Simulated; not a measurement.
# B2Co2Nd, PBE: a self-consistent calculation at fixed positions

Program: an electronic-structure code (development build), plane waves with its own PAW datasets. The cell matches entry 1510998 of the Crystallography Open Database, at 0.983 times its volume per atom.

## Input

Lengths are in Å, energies in eV and positions fractional. Keys for the starting density, mixing and convergence are left out.

```yaml
crystal:
  lattice:
    - [-1.82993297, 1.82993297, 4.94544232]
    - [1.82993297, -1.82993297, 4.94544232]
    - [1.82993297, 1.82993297, -4.94544232]
  atoms:
    - { symbol: B, position: [0.375, 0.375, 0.0] }
    - { symbol: B, position: [0.625, 0.625, 0.0] }
    - { symbol: Co, position: [0.75, 0.25, 0.5] }
    - { symbol: Co, position: [0.25, 0.75, 0.5] }
    - { symbol: Nd, position: [0.0, 0.0, 0.0] }
kpoints:
  mp_grid: { grid: [5, 5, 7], shift: [0.0, 0.0, 0.0] }
magnetization:
  spin_polarized: true
scf:
  occupations: { method: fermi_dirac }
hamiltonian:
  pseudopotentials: { kind: paw }
  xc: pbe
basis:
  ecutwfc: 420
```

## Result

- Free energy: -17896.4121 eV per cell, -3579.2824 eV per atom (its zero depends on the PAW datasets)
- Energy extrapolated to zero smearing: -17896.3122 eV per cell
- Valence electrons: 54
- k-points at the start of the run: 88 (the crystal's symmetry wasn't imposed)
- Spin: collinear
- Total spin moment of the cell: about 3.0 μB

Electrons near each atom are the smooth valence density's integral over a sphere (radii in Å: B 1.15, Co 1.39, Nd 1.40). The spheres may overlap, only waves up to 11 Å⁻¹ are summed, and the values aren't ionic charges. The spin moments are the program's own, from other spheres that don't overlap.

| Atom | Electrons | Spin moment, μB |
|---|---|---|
| B 1 | 2.65 | 0.00 |
| B 2 | 2.65 | 0.00 |
| Co 3 | 16.98 | -0.15 |
| Co 4 | 16.98 | -0.15 |
| Nd 5 | 11.64 | 3.04 |

Long-wave Fourier components of the smooth valence density, as its integral over the cell times exp(-iG·r), in electrons:

| h k l | d, Å | Re | Im |
|---|---|---|---|
| 1 1 -1 | 4.945 | -19.9 | 0.00 |
| 0 1 0 | 3.432 | 5.33 | 0.00 |
| 0 1 -1 | 3.432 | 5.33 | 0.00 |
| 1 0 0 | 3.432 | 5.33 | 0.00 |
| 1 0 -1 | 3.432 | 5.33 | 0.00 |
| 0 0 1 | 2.588 | -15.8 | 0.00 |
| 1 -1 0 | 2.588 | -15.8 | 0.00 |
| 2 2 -2 | 2.473 | 25.4 | 0.00 |
| 1 2 -2 | 2.450 | 6.10 | 0.00 |
| 1 2 -1 | 2.450 | 6.10 | 0.00 |
| 2 1 -2 | 2.450 | 6.10 | 0.00 |
| 2 1 -1 | 2.450 | 6.10 | 0.00 |
| 0 2 -1 | 2.293 | 25.5 | 0.00 |
| 1 1 0 | 2.293 | 25.5 | 0.00 |

This state isn't known to be the ground state. An open f shell has many self-consistent states, and a run often ends in a higher one.
